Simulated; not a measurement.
# Lu2P2F8, PBE: a self-consistent calculation at fixed positions

Program: an electronic-structure code (development build), plane waves with its own PAW datasets. The cell is a known structure type with other elements put in, at an estimated volume. It was generated, and needn't be a real material.

## Input

Lengths are in Å, energies in eV and positions fractional. Keys for the starting density, mixing and convergence are left out.

```yaml
crystal:
  lattice:
    - [-3.553512, 3.553512, 3.119676]
    - [3.553512, -3.553512, 3.119676]
    - [3.553512, 3.553512, -3.119676]
  atoms:
    - { symbol: Lu, position: [0.875, 0.125, 0.75] }
    - { symbol: Lu, position: [0.125, 0.875, 0.25] }
    - { symbol: P, position: [0.625, 0.375, 0.25] }
    - { symbol: P, position: [0.375, 0.625, 0.75] }
    - { symbol: F, position: [0.6447, 0.2175, 0.4272] }
    - { symbol: F, position: [0.2175, 0.2903, 0.5728] }
    - { symbol: F, position: [0.2903, 0.2175, 0.0728] }
    - { symbol: F, position: [0.2175, 0.6447, 0.9272] }
    - { symbol: F, position: [0.3553, 0.7825, 0.5728] }
    - { symbol: F, position: [0.7825, 0.3553, 0.0728] }
    - { symbol: F, position: [0.7097, 0.7825, 0.9272] }
    - { symbol: F, position: [0.7825, 0.7097, 0.4272] }
kpoints:
  mp_grid: { grid: [4, 4, 4], shift: [0.0, 0.0, 0.0] }
magnetization:
  spin_polarized: false
scf:
  occupations: { method: gaussian, width: 0.0132 }
  lower_state_search: "off"
hamiltonian:
  pseudopotentials: { kind: paw }
  xc: pbe
basis:
  ecutwfc: 420
```

## Result

- Free energy: -37428.6713 eV per cell, -3119.0559 eV per atom (its zero depends on the PAW datasets)
- Energy extrapolated to zero smearing: -37428.6706 eV per cell
- Valence electrons: 116
- k-points at the start of the run: 13
- Spin: not polarised

Electrons near each atom are the smooth valence density's integral over a sphere (radii in Å: Lu 1.40, P 1.39, F 0.96). The spheres may overlap, only waves up to 11 Å⁻¹ are summed, and the values aren't ionic charges.

| Atom | Electrons |
|---|---|
| Lu 1 | 22.96 |
| Lu 2 | 22.96 |
| P 3 | 9.16 |
| P 4 | 9.16 |
| F 5 | 6.86 |
| F 6 | 6.86 |
| F 7 | 6.86 |
| F 8 | 6.86 |
| F 9 | 6.86 |
| F 10 | 6.86 |
| F 11 | 6.86 |
| F 12 | 6.86 |

Long-wave Fourier components of the smooth valence density, as its integral over the cell times exp(-iG·r), in electrons:

| h k l | d, Å | Re | Im |
|---|---|---|---|
| 0 1 0 | 4.689 | 19.3 | 0.00 |
| 0 1 -1 | 4.689 | -19.3 | 0.00 |
| 1 0 0 | 4.689 | 19.3 | 0.00 |
| 1 0 -1 | 4.689 | 19.3 | 0.00 |
| 1 -1 1 | 3.554 | -50.8 | 0.00 |
| 1 -1 -1 | 3.554 | 50.8 | 0.00 |
| 0 1 1 | 2.832 | 9.93 | 0.00 |
| 0 1 -2 | 2.832 | -9.93 | 0.00 |
| 1 0 1 | 2.832 | -9.93 | 0.00 |
| 1 0 -2 | 2.832 | -9.93 | 0.00 |
| 1 -2 0 | 2.832 | -9.93 | 0.00 |
| 1 -2 1 | 2.832 | -9.93 | 0.00 |
| 2 -1 0 | 2.832 | -9.93 | 0.00 |
| 2 -1 -1 | 2.832 | 9.93 | 0.00 |

This state isn't known to be the ground state.
